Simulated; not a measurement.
# WOCl4, PBE +U with spin-orbit coupling: a self-consistent calculation at fixed positions

Program: an electronic-structure code (development build), plane waves with its own PAW datasets. The cell is strained, with displaced atoms. It was generated, and needn't be a real material.

## Input

Lengths are in Å, energies in eV and positions fractional. Keys for the starting density, mixing and convergence are left out.

```yaml
crystal:
  lattice:
    - [-0.037898, -0.130546, 4.008864]
    - [4.277165, -4.268319, 2.102762]
    - [4.428192, 4.381449, -2.183206]
  atoms:
    - { symbol: W, position: [0.995813, 0.999263, 0.993091] }
    - { symbol: O, position: [0.519004, 0.02389, 0.00177] }
    - { symbol: Cl, position: [0.328818, 0.795472, 0.316652] }
    - { symbol: Cl, position: [0.159835, 0.684933, 0.822973] }
    - { symbol: Cl, position: [0.834745, 0.199594, 0.669312] }
    - { symbol: Cl, position: [0.999361, 0.331879, 0.180357] }
kpoints:
  mp_grid: { grid: [5, 3, 3], shift: [0.5, 0.5, 0.0] }
magnetization:
  noncollinear: true
  spin_orbit: true
scf:
  occupations: { method: gaussian, width: 0.0106 }
hamiltonian:
  pseudopotentials: { kind: paw_fr }
  xc: pbe
  hubbard:
    projectors: all-electron-ortho-atomic
    sites: [{ species: W, l: d, u_eff: 4.83 }]
basis:
  ecutwfc: 420
```

## Result

- Free energy: -15293.3345 eV per cell, -2548.8891 eV per atom (its zero depends on the PAW datasets)
- Energy extrapolated to zero smearing: -15293.3345 eV per cell
- Valence electrons: 48
- k-points at the start of the run: 23
- Spin: spinor wavefunctions, with every site's spin moment under 0.01 μB

Electrons near each atom are the smooth valence density's integral over a sphere (radii in Å: W 1.40, O 0.95, Cl 1.28). The spheres may overlap, only waves up to 11 Å⁻¹ are summed, and the values aren't ionic charges.

| Atom | Electrons |
|---|---|
| W 1 | 12.56 |
| O 2 | 5.67 |
| Cl 3 | 6.22 |
| Cl 4 | 6.28 |
| Cl 5 | 6.20 |
| Cl 6 | 6.21 |

Eigenvalues of the Hubbard occupation matrices (spin and orbital together):

- W 1 5d: 0.33 0.33 0.36 0.36 0.37 0.37 0.42 0.42 0.49 0.49

Long-wave Fourier components of the smooth valence density, as the integral over the cell of the density times exp(-iG·r), in electrons:

| h k l | d, Å | Re | Im |
|---|---|---|---|
| 0 0 1 | 6.160 | 16.9 | 0.10 |
| 0 1 0 | 6.006 | 15.1 | -0.53 |
| 0 1 1 | 4.351 | 11.9 | 0.72 |
| 0 1 -1 | 4.252 | 10.8 | -1.08 |
| 1 1 -1 | 3.715 | 9.48 | -2.24 |
| 1 0 -1 | 3.660 | 9.84 | -3.49 |
| 1 1 0 | 3.612 | 11.4 | -2.59 |
| 1 0 0 | 3.534 | 10.2 | -2.81 |
| 0 0 2 | 3.080 | 2.84 | 0.21 |
| 0 2 0 | 3.003 | 1.27 | -0.89 |
| 1 1 -2 | 2.875 | 2.33 | 1.20 |
| 1 0 -2 | 2.864 | -7.15 | 5.67 |
| 1 2 -1 | 2.820 | -6.67 | 7.48 |
| 1 2 0 | 2.788 | 1.00 | 3.68 |

This state isn't known to be the ground state.
